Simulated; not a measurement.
# As2TbRh2, PBE: a self-consistent calculation at fixed positions

Program: an electronic-structure code (development build), plane waves with its own PAW datasets. The cell is a known structure type with other elements put in, at an estimated volume. It was generated, and needn't be a real material.

## Input

Lengths are in Å, energies in eV and positions fractional. Keys for the starting density, mixing and convergence are left out.

```yaml
crystal:
  lattice:
    - [0.0, 4.2023159, 0.0]
    - [4.2023159, 0.0, 0.0]
    - [2.10115795, 2.10115795, -5.19164841]
  atoms:
    - { symbol: As, position: [0.375, 0.375, 0.25] }
    - { symbol: As, position: [0.625, 0.625, 0.75] }
    - { symbol: Tb, position: [0.0, 0.0, 0.0] }
    - { symbol: Rh, position: [0.75, 0.25, 0.5] }
    - { symbol: Rh, position: [0.25, 0.75, 0.5] }
kpoints:
  mp_grid: { grid: [5, 5, 4], shift: [0.0, 0.0, 0.5] }
magnetization:
  spin_polarized: true
scf:
  occupations: { method: fermi_dirac }
hamiltonian:
  pseudopotentials: { kind: paw }
  xc: pbe
basis:
  ecutwfc: 420
```

## Result

- Free energy: -32465.9551 eV per cell, -6493.1910 eV per atom (its zero depends on the PAW datasets)
- Energy extrapolated to zero smearing: -32465.8049 eV per cell
- Valence electrons: 83
- k-points at the start of the run: 30
- Spin: collinear
- Total spin moment of the cell: about 5.9 μB

Electrons near each atom are the smooth valence density's integral over a sphere (radii in Å: As 1.40, Tb 1.40, Rh 1.40). The spheres may overlap, only waves up to 11 Å⁻¹ are summed, and the values aren't ionic charges. The spin moments are the program's own, from other spheres that don't overlap.

| Atom | Electrons | Spin moment, μB |
|---|---|---|
| As 1 | 14.42 | -0.01 |
| As 2 | 14.42 | -0.01 |
| Tb 3 | 16.70 | 5.75 |
| Rh 4 | 16.45 | 0.06 |
| Rh 5 | 16.45 | 0.06 |

Long-wave Fourier components of the smooth valence density, as its integral over the cell times exp(-iG·r), in electrons:

| h k l | d, Å | Re | Im |
|---|---|---|---|
| 0 0 1 | 5.192 | -13.3 | 0.00 |
| 0 1 0 | 3.895 | -2.71 | 0.00 |
| 0 1 1 | 3.895 | -2.71 | 0.00 |
| 1 0 0 | 3.895 | -2.71 | 0.00 |
| 1 0 1 | 3.895 | -2.71 | 0.00 |
| 1 1 1 | 2.971 | 10.0 | 0.00 |
| 1 -1 0 | 2.971 | 10.0 | 0.00 |
| 0 1 2 | 2.672 | 23.5 | 0.00 |
| 0 1 -1 | 2.672 | 23.5 | 0.00 |
| 1 0 2 | 2.672 | 23.5 | 0.00 |
| 1 0 -1 | 2.672 | 23.5 | 0.00 |
| 0 0 2 | 2.596 | 10.7 | 0.00 |
| 1 1 0 | 2.579 | 28.7 | 0.00 |
| 1 1 2 | 2.579 | 28.7 | 0.00 |

This state isn't known to be the ground state. An open f shell has many self-consistent states, and a run often ends in a higher one.
